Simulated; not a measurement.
# Rb2NaCrF6, LDA: a self-consistent calculation at fixed positions

Program: an electronic-structure code (development build), plane waves with its own PAW datasets. The cell matches entry 1532266 of the Crystallography Open Database, at 0.984 times its volume per atom.

## Input

Lengths are in Å, energies in eV and positions fractional. Keys for the starting density, mixing and convergence are left out.

```yaml
crystal:
  lattice:
    - [0.0, 4.18672222, 4.18672222]
    - [4.18672222, 0.0, 4.18672222]
    - [4.18672222, 4.18672222, 0.0]
  atoms:
    - { symbol: Rb, position: [0.25, 0.25, 0.25] }
    - { symbol: Rb, position: [0.75, 0.75, 0.75] }
    - { symbol: Na, position: [0.5, 0.5, 0.5] }
    - { symbol: Cr, position: [0.0, 0.0, 0.0] }
    - { symbol: F, position: [0.77, 0.23, 0.23] }
    - { symbol: F, position: [0.23, 0.77, 0.23] }
    - { symbol: F, position: [0.23, 0.77, 0.77] }
    - { symbol: F, position: [0.77, 0.23, 0.77] }
    - { symbol: F, position: [0.23, 0.23, 0.77] }
    - { symbol: F, position: [0.77, 0.77, 0.23] }
kpoints:
  mp_grid: { grid: [4, 4, 4], shift: [0.0, 0.0, 0.0] }
magnetization:
  spin_polarized: false
scf:
  occupations: { method: fermi_dirac }
  lower_state_search: "off"
hamiltonian:
  pseudopotentials: { kind: paw }
  xc: lda
basis:
  ecutwfc: 420
```

## Result

- Free energy: -15903.7609 eV per cell, -1590.3761 eV per atom (its zero depends on the PAW datasets)
- Energy extrapolated to zero smearing: -15903.5570 eV per cell
- Valence electrons: 83
- k-points at the start of the run: 8
- Spin: not polarised

Electrons near each atom are the smooth valence density's integral over a sphere (radii in Å: Rb 1.40, Na 1.40, Cr 1.40, F 0.96). The spheres may overlap, only waves up to 11 Å⁻¹ are summed, and the values aren't ionic charges.

| Atom | Electrons |
|---|---|
| Rb 1 | 7.46 |
| Rb 2 | 7.46 |
| Na 3 | 8.50 |
| Cr 4 | 14.30 |
| F 5 | 6.69 |
| F 6 | 6.69 |
| F 7 | 6.69 |
| F 8 | 6.69 |
| F 9 | 6.69 |
| F 10 | 6.69 |

Long-wave Fourier components of the smooth valence density, as its integral over the cell times exp(-iG·r), in electrons:

| h k l | d, Å | Re | Im |
|---|---|---|---|
| 0 0 1 | 4.834 | 8.63 | 0.00 |
| 0 1 0 | 4.834 | 8.63 | 0.00 |
| 1 0 0 | 4.834 | 8.63 | 0.00 |
| 1 1 1 | 4.834 | 8.63 | 0.00 |
| 0 1 1 | 4.187 | 19.6 | 0.00 |
| 1 0 1 | 4.187 | 19.6 | 0.00 |
| 1 1 0 | 4.187 | 19.6 | 0.00 |
| 0 1 -1 | 2.961 | 13.7 | 0.00 |
| 1 0 -1 | 2.961 | 13.7 | 0.00 |
| 1 1 2 | 2.961 | 13.7 | 0.00 |
| 1 2 1 | 2.961 | 13.7 | 0.00 |
| 1 -1 0 | 2.961 | 13.7 | 0.00 |
| 2 1 1 | 2.961 | 13.7 | 0.00 |
| 0 1 2 | 2.525 | 0.87 | 0.00 |

This state isn't known to be the ground state.
